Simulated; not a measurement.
# Ca2H2Br2Bi4Sm2Au2, a composed functional: a self-consistent calculation at fixed positions

Program: an electronic-structure code (development build), plane waves with its own PAW datasets. The cell is a stack of two films. It was generated, and needn't be a real material.

## Input

Lengths are in Å, energies in eV and positions fractional. Keys for the starting density, mixing and convergence are left out.

```yaml
crystal:
  lattice:
    - [4.162693, 0.070486, 0.028855]
    - [0.070486, 4.326107, 0.032085]
    - [0.127681, 0.141975, 18.419586]
  atoms:
    - { symbol: Ca, position: [0.380671, 0.844404, 0.138798] }
    - { symbol: Ca, position: [0.916611, 0.423054, 0.040124] }
    - { symbol: H, position: [0.392853, 0.378929, 0.08875] }
    - { symbol: H, position: [0.885733, 0.897329, 0.094163] }
    - { symbol: Br, position: [0.393545, 0.83709, 0.302391] }
    - { symbol: Br, position: [0.860368, 0.396509, 0.192442] }
    - { symbol: Bi, position: [0.924118, 0.173133, 0.468911] }
    - { symbol: Bi, position: [0.397866, 0.685731, 0.723268] }
    - { symbol: Sm, position: [0.344003, 0.662153, 0.454165] }
    - { symbol: Sm, position: [0.890782, 0.238404, 0.743542] }
    - { symbol: Bi, position: [0.352007, 0.181614, 0.908315] }
    - { symbol: Bi, position: [0.780252, 0.702917, 0.906871] }
    - { symbol: Au, position: [0.390577, 0.150807, 0.589862] }
    - { symbol: Au, position: [0.865088, 0.719177, 0.589586] }
kpoints:
  mp_grid: { grid: [4, 4, 1], shift: [0.5, 0.5, 0.0] }
magnetization:
  spin_polarized: false
scf:
  occupations: { method: fermi_dirac }
  lower_state_search: standard
hamiltonian:
  pseudopotentials: { kind: paw }
  xc: { exchange: r2scan, correlation: pbesol }
basis:
  ecutwfc: 500
```

## Result

- Free energy: -101876.2406 eV per cell, -7276.8743 eV per atom (its zero depends on the PAW datasets)
- Energy extrapolated to zero smearing: -101876.0794 eV per cell
- Valence electrons: 166
- k-points at the start of the run: 8
- Spin: not polarised

Electrons near each atom are the smooth valence density's integral over a sphere (radii in Å: Ca 1.40, H 0.66, Br 1.40, Bi 1.40, Sm 1.40, Au 1.40). The spheres may overlap, only waves up to 11 Å⁻¹ are summed, and the values aren't ionic charges.

| Atom | Electrons |
|---|---|
| Ca 1 | 8.39 |
| Ca 2 | 8.57 |
| H 3 | 0.69 |
| H 4 | 0.69 |
| Br 5 | 6.12 |
| Br 6 | 6.19 |
| Bi 7 | 13.12 |
| Bi 8 | 13.07 |
| Sm 9 | 13.83 |
| Sm 10 | 13.79 |
| Bi 11 | 13.05 |
| Bi 12 | 13.09 |
| Au 13 | 17.85 |
| Au 14 | 17.85 |

Long-wave Fourier components of the smooth valence density, as its integral over the cell times exp(-iG·r), in electrons:

| h k l | d, Å | Re | Im |
|---|---|---|---|
| 0 0 1 | 18.417 | -22.0 | 35.0 |
| 0 0 2 | 9.208 | 21.1 | -15.1 |
| 0 0 3 | 6.139 | -13.4 | 10.8 |
| 0 0 4 | 4.604 | -3.59 | 14.8 |
| 0 1 0 | 4.324 | -0.92 | 5.38 |
| 0 1 1 | 4.223 | -2.33 | -3.86 |
| 0 1 -1 | 4.196 | -13.4 | -5.57 |
| 1 0 0 | 4.161 | -2.17 | -0.62 |
| 1 0 1 | 4.070 | -6.12 | 7.54 |
| 1 0 -1 | 4.047 | 6.96 | 7.32 |
| 0 1 2 | 3.936 | 2.54 | -3.38 |
| 0 1 -2 | 3.892 | -1.88 | -1.10 |
| 1 0 2 | 3.811 | 8.97 | -1.56 |
| 1 0 -2 | 3.773 | 4.33 | 2.21 |

This state isn't known to be the ground state.
